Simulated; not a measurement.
# Hg2Sm2Cs2Se6, a composed functional: a self-consistent calculation at fixed positions

Program: an electronic-structure code (development build), plane waves with its own PAW datasets. The cell matches entry 4313802 of the Crystallography Open Database, at 1.038 times its volume per atom.

## Input

Lengths are in Å, energies in eV and positions fractional. Keys for the starting density, mixing and convergence are left out.

```yaml
crystal:
  lattice:
    - [2.18108328, 8.05922672, 0.0]
    - [2.18108328, -8.05922672, 0.0]
    - [0.0, 0.0, -11.31389497]
  atoms:
    - { symbol: Hg, position: [0.45454, 0.54546, 0.75] }
    - { symbol: Hg, position: [0.54546, 0.45454, 0.25] }
    - { symbol: Sm, position: [0.0, 0.0, 0.0] }
    - { symbol: Sm, position: [0.0, 0.0, 0.5] }
    - { symbol: Cs, position: [0.74311, 0.25689, 0.75] }
    - { symbol: Cs, position: [0.25689, 0.74311, 0.25] }
    - { symbol: Se, position: [0.37732, 0.62268, 0.95434] }
    - { symbol: Se, position: [0.62268, 0.37732, 0.45434] }
    - { symbol: Se, position: [0.62268, 0.37732, 0.04566] }
    - { symbol: Se, position: [0.37732, 0.62268, 0.54566] }
    - { symbol: Se, position: [0.06084, 0.93916, 0.75] }
    - { symbol: Se, position: [0.93916, 0.06084, 0.25] }
kpoints:
  mp_grid: { grid: [4, 4, 2], shift: [0.5, 0.5, 0.5] }
magnetization:
  spin_polarized: false
scf:
  occupations: { method: fermi_dirac }
  lower_state_search: "off"
hamiltonian:
  pseudopotentials: { kind: paw }
  xc: { exchange: { slater: 0.69, rpbe: 0.31 }, correlation: pbe }
basis:
  ecutwfc: 420
```

## Result

- Free energy: -86579.0902 eV per cell, -7214.9242 eV per atom (its zero depends on the PAW datasets)
- Energy extrapolated to zero smearing: -86578.2415 eV per cell
- Valence electrons: 186
- k-points at the start of the run: 6
- Spin: not polarised

Electrons near each atom are the smooth valence density's integral over a sphere (radii in Å: Hg 1.40, Sm 1.40, Cs 1.40, Se 1.40). The spheres may overlap, only waves up to 11 Å⁻¹ are summed, and the values aren't ionic charges.

| Atom | Electrons |
|---|---|
| Hg 1 | 18.59 |
| Hg 2 | 18.59 |
| Sm 3 | 13.59 |
| Sm 4 | 13.59 |
| Cs 5 | 6.67 |
| Cs 6 | 6.67 |
| Se 7 | 14.95 |
| Se 8 | 14.95 |
| Se 9 | 14.95 |
| Se 10 | 14.95 |
| Se 11 | 14.95 |
| Se 12 | 14.95 |

Long-wave Fourier components of the smooth valence density, as its integral over the cell times exp(-iG·r), in electrons:

| h k l | d, Å | Re | Im |
|---|---|---|---|
| 1 -1 0 | 8.059 | 68.5 | 0.00 |
| 1 -1 1 | 6.564 | -14.5 | 0.00 |
| 1 -1 -1 | 6.564 | 14.5 | 0.00 |
| 0 0 2 | 5.657 | -1.74 | 0.00 |
| 1 -1 2 | 4.630 | -10.8 | 0.00 |
| 1 -1 -2 | 4.630 | -10.8 | 0.00 |
| 0 1 0 | 4.211 | -20.9 | 0.00 |
| 1 0 0 | 4.211 | -20.9 | 0.00 |
| 2 -2 0 | 4.030 | -6.38 | 0.00 |
| 0 1 1 | 3.946 | -18.7 | 0.00 |
| 0 1 -1 | 3.946 | 18.7 | 0.00 |
| 1 0 1 | 3.946 | 18.7 | 0.00 |
| 1 0 -1 | 3.946 | -18.7 | 0.00 |
| 2 -2 1 | 3.796 | -4.05 | 0.00 |

This state isn't known to be the ground state.
